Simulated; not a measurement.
# Ag6Bi5PbTe12, a composed functional: a self-consistent calculation at fixed positions

Program: an electronic-structure code (development build), plane waves with its own PAW datasets. The cell is a crystal's, with a point defect. It was generated, and needn't be a real material.

## Input

Lengths are in Å, energies in eV and positions fractional. Keys for the starting density, mixing and convergence are left out.

```yaml
crystal:
  lattice:
    - [6.794539, 3.924065, 0.027215]
    - [-2.270804, 3.934385, -0.010814]
    - [2.350175, 3.922217, 21.531748]
  atoms:
    - { symbol: Ag, position: [0.250912, 0.255078, 0.497287] }
    - { symbol: Ag, position: [0.750162, 0.740498, 0.499732] }
    - { symbol: Ag, position: [0.329535, 0.667658, 0.668564] }
    - { symbol: Ag, position: [0.825775, 0.161021, 0.665763] }
    - { symbol: Ag, position: [0.175841, 0.842339, 0.33371] }
    - { symbol: Ag, position: [0.666631, 0.338589, 0.335004] }
    - { symbol: Bi, position: [0.997761, 0.979016, 0.998723] }
    - { symbol: Bi, position: [0.494056, 0.491081, 0.999021] }
    - { symbol: Bi, position: [0.087269, 0.421921, 0.160843] }
    - { symbol: Bi, position: [0.578173, 0.91058, 0.16433] }
    - { symbol: Pb, position: [0.409462, 0.080813, 0.837446] }
    - { symbol: Bi, position: [0.91616, 0.600077, 0.840024] }
    - { symbol: Te, position: [0.373965, 0.385523, 0.249711] }
    - { symbol: Te, position: [0.876694, 0.883617, 0.249157] }
    - { symbol: Te, position: [0.11544, 0.124786, 0.750157] }
    - { symbol: Te, position: [0.625915, 0.635041, 0.748961] }
    - { symbol: Te, position: [0.4627, 0.799371, 0.416453] }
    - { symbol: Te, position: [0.960329, 0.292228, 0.416416] }
    - { symbol: Te, position: [0.046089, 0.71741, 0.583603] }
    - { symbol: Te, position: [0.542764, 0.205975, 0.586197] }
    - { symbol: Te, position: [0.208539, 0.534953, 0.916951] }
    - { symbol: Te, position: [0.710604, 0.041396, 0.916851] }
    - { symbol: Te, position: [0.290192, 0.964976, 0.084214] }
    - { symbol: Te, position: [0.785891, 0.459696, 0.084307] }
kpoints:
  mp_grid: { grid: [3, 4, 1], shift: [0.0, 0.5, 0.0] }
magnetization:
  spin_polarized: false
scf:
  occupations: { method: fermi_dirac }
  lower_state_search: "off"
hamiltonian:
  pseudopotentials: { kind: paw }
  xc: { exchange: r2scan, correlation: pbe }
basis:
  ecutwfc: 500
```

## Result

- Free energy: -203518.4887 eV per cell, -8479.9370 eV per atom (its zero depends on the PAW datasets)
- Energy extrapolated to zero smearing: -203518.2365 eV per cell
- Valence electrons: 395
- k-points at the start of the run: 6
- Spin: not polarised

Electrons near each atom are the smooth valence density's integral over a sphere (radii in Å: Ag 1.40, Bi 1.40, Pb 1.40, Te 1.40). The spheres may overlap, only waves up to 11 Å⁻¹ are summed, and the values aren't ionic charges.

| Atom | Electrons |
|---|---|
| Ag 1 | 17.77 |
| Ag 2 | 17.77 |
| Ag 3 | 17.80 |
| Ag 4 | 17.81 |
| Ag 5 | 17.80 |
| Ag 6 | 17.80 |
| Bi 7 | 12.67 |
| Bi 8 | 12.70 |
| Bi 9 | 12.65 |
| Bi 10 | 12.65 |
| Pb 11 | 11.89 |
| Bi 12 | 12.66 |
| Te 13 | 14.01 |
| Te 14 | 13.99 |
| Te 15 | 14.01 |
| Te 16 | 14.01 |
| Te 17 | 13.95 |
| Te 18 | 13.94 |
| Te 19 | 13.93 |
| Te 20 | 13.94 |
| Te 21 | 14.14 |
| Te 22 | 14.13 |
| Te 23 | 14.13 |
| Te 24 | 14.12 |

Long-wave Fourier components of the smooth valence density, as the integral over the cell of the density times exp(-iG·r), in electrons:

| h k l | d, Å | Re | Im |
|---|---|---|---|
| 0 0 1 | 21.523 | -15.4 | -0.88 |
| 0 0 2 | 10.761 | 2.77 | -0.02 |
| 1 0 1 | 7.728 | -0.57 | 1.39 |
| 1 0 0 | 7.710 | -0.22 | -0.65 |
| 0 0 3 | 7.174 | 10.6 | -0.94 |
| 1 0 2 | 6.904 | 0.95 | 1.43 |
| 1 0 -1 | 6.864 | 3.08 | -2.74 |
| 1 0 3 | 5.819 | -3.13 | 1.00 |
| 1 0 -2 | 5.779 | 0.13 | -1.08 |
| 0 0 4 | 5.381 | -6.08 | 5.11 |
| 1 0 4 | 4.856 | 0.06 | -1.72 |
| 1 0 -3 | 4.824 | -1.82 | -0.39 |
| 0 1 0 | 4.520 | 0.94 | 2.84 |
| 0 1 1 | 4.515 | -2.41 | 2.55 |

This state isn't known to be the ground state.
